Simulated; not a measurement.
# Cu4NiSi2S7, r2SCAN: a self-consistent calculation at fixed positions

Program: an electronic-structure code (development build), plane waves with its own PAW datasets. The cell is disordered. It was generated, and needn't be a real material.

## Input

Lengths are in Å, energies in eV and positions fractional. Keys for the starting density, mixing and convergence are left out.

```yaml
crystal:
  lattice:
    - [5.975559, 0.748481, -0.150409]
    - [1.172715, 7.570353, 0.495729]
    - [-0.426717, -1.259835, 5.990846]
  atoms:
    - { symbol: Cu, position: [0.0023, 0.853781, 0.900707] }
    - { symbol: Cu, position: [0.329121, 0.359666, 0.429349] }
    - { symbol: Ni, position: [0.252583, 0.467878, 0.887225] }
    - { symbol: Cu, position: [0.420069, 0.899936, 0.585122] }
    - { symbol: Cu, position: [0.721634, 0.488898, 0.655443] }
    - { symbol: Si, position: [0.004661, 0.214426, 0.880791] }
    - { symbol: Si, position: [0.684479, 0.975779, 0.216841] }
    - { symbol: S, position: [0.738489, 0.301088, 0.237418] }
    - { symbol: S, position: [0.219578, 0.691503, 0.266115] }
    - { symbol: S, position: [0.869971, 0.552224, 0.103719] }
    - { symbol: S, position: [0.868924, 0.738948, 0.482288] }
    - { symbol: S, position: [0.582376, 0.151851, 0.872769] }
    - { symbol: S, position: [0.239286, 0.048317, 0.2036] }
    - { symbol: S, position: [0.474464, 0.739495, 0.965293] }
kpoints:
  mp_grid: { grid: [3, 3, 3], shift: [0.5, 0.0, 0.5] }
magnetization:
  spin_polarized: false
scf:
  occupations: { method: fermi_dirac }
  lower_state_search: "off"
hamiltonian:
  pseudopotentials: { kind: paw }
  xc: r2scan
basis:
  ecutwfc: 500
```

## Result

- Free energy: -39979.3193 eV per cell, -2855.6657 eV per atom (its zero depends on the PAW datasets)
- Energy extrapolated to zero smearing: -39979.1813 eV per cell
- Valence electrons: 144
- k-points at the start of the run: 14
- Spin: not polarised

Electrons near each atom are the smooth valence density's integral over a sphere (radii in Å: Cu 1.40, Ni 1.38, Si 1.40, S 1.32). The spheres may overlap, only waves up to 11 Å⁻¹ are summed, and the values aren't ionic charges.

| Atom | Electrons |
|---|---|
| Cu 1 | 18.13 |
| Cu 2 | 17.99 |
| Ni 3 | 17.08 |
| Cu 4 | 18.05 |
| Cu 5 | 18.06 |
| Si 6 | 2.81 |
| Si 7 | 2.91 |
| S 8 | 5.15 |
| S 9 | 5.10 |
| S 10 | 5.13 |
| S 11 | 5.15 |
| S 12 | 5.13 |
| S 13 | 5.18 |
| S 14 | 5.13 |

Long-wave Fourier components of the smooth valence density, as its integral over the cell times exp(-iG·r), in electrons:

| h k l | d, Å | Re | Im |
|---|---|---|---|
| 0 1 0 | 7.330 | -17.9 | 9.82 |
| 0 0 1 | 6.047 | -2.93 | 23.0 |
| 1 0 0 | 5.777 | -9.40 | -17.0 |
| 1 1 0 | 5.247 | -2.54 | 10.5 |
| 0 1 -1 | 4.975 | 16.6 | 13.5 |
| 0 1 1 | 4.406 | -7.62 | 3.20 |
| 1 0 -1 | 4.359 | 35.3 | -0.32 |
| 1 1 -1 | 4.326 | 8.61 | 18.8 |
| 1 -1 0 | 4.055 | 6.06 | -13.8 |
| 1 0 1 | 4.016 | 22.0 | -1.78 |
| 1 1 1 | 3.678 | 22.3 | 26.2 |
| 0 2 0 | 3.665 | 19.3 | 44.9 |
| 1 2 0 | 3.538 | 13.0 | -5.75 |
| 1 -1 1 | 3.384 | 9.73 | 5.32 |

This state isn't known to be the ground state.
